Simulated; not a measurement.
# Sn2Au2Mg2, PBE: a self-consistent calculation at fixed positions

Program: an electronic-structure code (development build), plane waves with its own PAW datasets. The cell is strained, with displaced atoms. It was generated, and needn't be a real material.

## Input

Lengths are in Å, energies in eV and positions fractional. Keys for the starting density, mixing and convergence are left out.

```yaml
crystal:
  lattice:
    - [-3.331819, 6.405718, 3.480875]
    - [3.224701, 0.082521, 3.208716]
    - [3.250329, 3.133668, 0.056893]
  atoms:
    - { symbol: Sn, position: [0.987889, 0.969865, 0.978926] }
    - { symbol: Sn, position: [0.477439, 0.525387, 0.030032] }
    - { symbol: Au, position: [0.130256, 0.433029, 0.168912] }
    - { symbol: Au, position: [0.630569, 0.876027, 0.251611] }
    - { symbol: Mg, position: [0.237724, 0.737824, 0.488315] }
    - { symbol: Mg, position: [0.733696, 0.281772, 0.487765] }
kpoints:
  mp_grid: { grid: [3, 5, 5], shift: [0.5, 0.0, 0.5] }
magnetization:
  spin_polarized: false
scf:
  occupations: { method: fermi_dirac, width: 0.0583 }
  lower_state_search: "off"
hamiltonian:
  pseudopotentials: { kind: paw }
  xc: pbe
basis:
  ecutwfc: 420
```

## Result

- Free energy: -42196.4918 eV per cell, -7032.7486 eV per atom (its zero depends on the PAW datasets)
- Energy extrapolated to zero smearing: -42196.4802 eV per cell
- Valence electrons: 86
- k-points at the start of the run: 38
- Spin: not polarised

Electrons near each atom are the smooth valence density's integral over a sphere (radii in Å: Sn 1.40, Au 1.40, Mg 1.40). The spheres may overlap, only waves up to 11 Å⁻¹ are summed, and the values aren't ionic charges.

| Atom | Electrons |
|---|---|
| Sn 1 | 12.37 |
| Sn 2 | 12.31 |
| Au 3 | 18.10 |
| Au 4 | 18.01 |
| Mg 5 | 9.04 |
| Mg 6 | 9.01 |

Long-wave Fourier components of the smooth valence density, as its integral over the cell times exp(-iG·r), in electrons:

| h k l | d, Å | Re | Im |
|---|---|---|---|
| 1 0 0 | 7.664 | -0.12 | -0.82 |
| 0 1 1 | 3.908 | 0.73 | 4.79 |
| 2 0 0 | 3.832 | 1.72 | -26.5 |
| 0 1 0 | 3.817 | -5.04 | 7.64 |
| 1 0 1 | 3.754 | 6.06 | -1.36 |
| 1 1 1 | 3.750 | 2.19 | 27.7 |
| 0 0 1 | 3.658 | 9.91 | -27.1 |
| 1 -1 0 | 3.621 | -0.61 | 25.7 |
| 1 -1 -1 | 3.264 | 5.69 | 5.58 |
| 1 1 0 | 3.243 | 7.56 | 7.90 |
| 2 0 1 | 3.143 | 7.36 | 2.56 |
| 2 1 1 | 3.005 | -3.76 | 5.31 |
| 1 0 -1 | 2.981 | 3.44 | -8.36 |
| 2 -1 0 | 2.912 | -0.29 | -0.54 |

This state isn't known to be the ground state.
